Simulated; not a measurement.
# Sn2O4, a composed functional: a self-consistent calculation at fixed positions

Program: an electronic-structure code (development build), plane waves with its own PAW datasets. The cell matches entry 1526637 of the Crystallography Open Database, at 1.013 times its volume per atom.

## Input

Lengths are in Å, energies in eV and positions fractional. Keys for the starting density, mixing and convergence are left out.

```yaml
crystal:
  lattice:
    - [4.7568425, 0.0, 0.0]
    - [0.0, 4.7568425, 0.0]
    - [0.0, 0.0, 3.21474777]
  atoms:
    - { symbol: Sn, position: [0.0, 0.0, 0.0] }
    - { symbol: Sn, position: [0.5, 0.5, 0.5] }
    - { symbol: O, position: [0.307, 0.307, 0.0] }
    - { symbol: O, position: [0.193, 0.807, 0.5] }
    - { symbol: O, position: [0.693, 0.693, 0.0] }
    - { symbol: O, position: [0.807, 0.193, 0.5] }
kpoints:
  mp_grid: { grid: [4, 4, 6], shift: [0.5, 0.5, 0.5] }
magnetization:
  spin_polarized: false
scf:
  occupations: { method: fermi_dirac }
  lower_state_search: "off"
hamiltonian:
  pseudopotentials: { kind: paw }
  xc:
    exchange: { pbe: { weight: 1.0, kappa: 0.828, mu: 0.1803 } }
    correlation: pbe
basis:
  ecutwfc: 420
```

## Result

- Free energy: -14239.6081 eV per cell, -2373.2680 eV per atom (its zero depends on the PAW datasets)
- Energy extrapolated to zero smearing: -14239.6081 eV per cell
- Valence electrons: 52
- k-points at the start of the run: 9
- Spin: not polarised

Electrons near each atom are the smooth valence density's integral over a sphere (radii in Å: Sn 1.40, O 0.95). The spheres may overlap, only waves up to 11 Å⁻¹ are summed, and the values aren't ionic charges.

| Atom | Electrons |
|---|---|
| Sn 1 | 12.70 |
| Sn 2 | 12.70 |
| O 3 | 5.76 |
| O 4 | 5.76 |
| O 5 | 5.76 |
| O 6 | 5.76 |

Long-wave Fourier components of the smooth valence density, as its integral over the cell times exp(-iG·r), in electrons:

| h k l | d, Å | Re | Im |
|---|---|---|---|
| 1 1 0 | 3.364 | 19.8 | 0.00 |
| 1 -1 0 | 3.364 | 19.8 | 0.00 |
| 0 1 1 | 2.663 | 8.71 | 0.00 |
| 0 1 -1 | 2.663 | 8.71 | 0.00 |
| 1 0 1 | 2.663 | 8.71 | 0.00 |
| 1 0 -1 | 2.663 | 8.71 | 0.00 |
| 0 2 0 | 2.378 | 1.92 | 0.00 |
| 2 0 0 | 2.378 | 1.92 | 0.00 |
| 1 1 1 | 2.324 | -12.9 | 0.00 |
| 1 1 -1 | 2.324 | -12.9 | 0.00 |
| 1 -1 1 | 2.324 | 12.9 | 0.00 |
| 1 -1 -1 | 2.324 | 12.9 | 0.00 |
| 1 2 0 | 2.127 | 8.12 | 0.00 |
| 1 -2 0 | 2.127 | -8.12 | 0.00 |

This state isn't known to be the ground state.
